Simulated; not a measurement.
# Cd2Tm2, PBE: a self-consistent calculation at fixed positions

Program: an electronic-structure code (development build), plane waves with its own PAW datasets. The cell matches entry 1524774 of the Crystallography Open Database, at 0.976 times its volume per atom.

## Input

Lengths are in Å, energies in eV and positions fractional. Keys for the starting density, mixing and convergence are left out.

```yaml
crystal:
  lattice:
    - [3.61512895, 3.61512895, 0.0]
    - [0.0, 3.61512895, 3.61512895]
    - [3.61512895, 0.0, 3.61512895]
  atoms:
    - { symbol: Cd, position: [0.0, 0.0, 0.0] }
    - { symbol: Cd, position: [0.5, 0.5, 0.5] }
    - { symbol: Tm, position: [0.25, 0.25, 0.25], spin: 2.0 }
    - { symbol: Tm, position: [0.75, 0.75, 0.75], spin: -2.0 }
kpoints:
  mp_grid: { grid: [4, 4, 4], shift: [0.0, 0.0, 0.0] }
magnetization:
  spin_polarized: true
scf:
  occupations: { method: fermi_dirac, width: 0.0979 }
hamiltonian:
  pseudopotentials: { kind: paw }
  xc: pbe
basis:
  ecutwfc: 420
```

## Result

- Free energy: -42333.4292 eV per cell, -10583.3573 eV per atom (its zero depends on the PAW datasets)
- Energy extrapolated to zero smearing: -42333.2134 eV per cell
- Valence electrons: 86
- k-points at the start of the run: 36 (the crystal's symmetry wasn't imposed)
- Spin: collinear
- Total spin moment of the cell: about 0.0 μB

Electrons near each atom are the smooth valence density's integral over a sphere (radii in Å: Cd 1.40, Tm 1.40). The spheres may overlap, only waves up to 11 Å⁻¹ are summed, and the values aren't ionic charges. The spin moments are the program's own, from other spheres that don't overlap.

| Atom | Electrons | Spin moment, μB |
|---|---|---|
| Cd 1 | 19.01 | 0.00 |
| Cd 2 | 19.01 | 0.00 |
| Tm 3 | 20.86 | 1.34 |
| Tm 4 | 20.86 | -1.34 |

Long-wave Fourier components of the smooth valence density, as its integral over the cell times exp(-iG·r), in electrons:

| h k l | d, Å | Re | Im |
|---|---|---|---|
| 0 1 1 | 3.615 | -4.51 | 0.00 |
| 1 0 1 | 3.615 | -4.51 | 0.00 |
| 1 1 0 | 3.615 | -4.51 | 0.00 |
| 0 1 -1 | 2.556 | 52.2 | 0.00 |
| 1 0 -1 | 2.556 | 52.2 | 0.00 |
| 1 1 2 | 2.556 | 52.2 | 0.00 |
| 1 2 1 | 2.556 | 52.2 | 0.00 |
| 1 -1 0 | 2.556 | 52.2 | 0.00 |
| 2 1 1 | 2.556 | 52.2 | 0.00 |
| 0 0 2 | 2.087 | -5.12 | 0.00 |
| 0 2 0 | 2.087 | -5.12 | 0.00 |
| 2 0 0 | 2.087 | -5.12 | 0.00 |
| 2 2 2 | 2.087 | -5.12 | 0.00 |
| 0 2 2 | 1.808 | 36.9 | 0.00 |

This state isn't known to be the ground state. An open f shell has many self-consistent states, and a run often ends in a higher one.
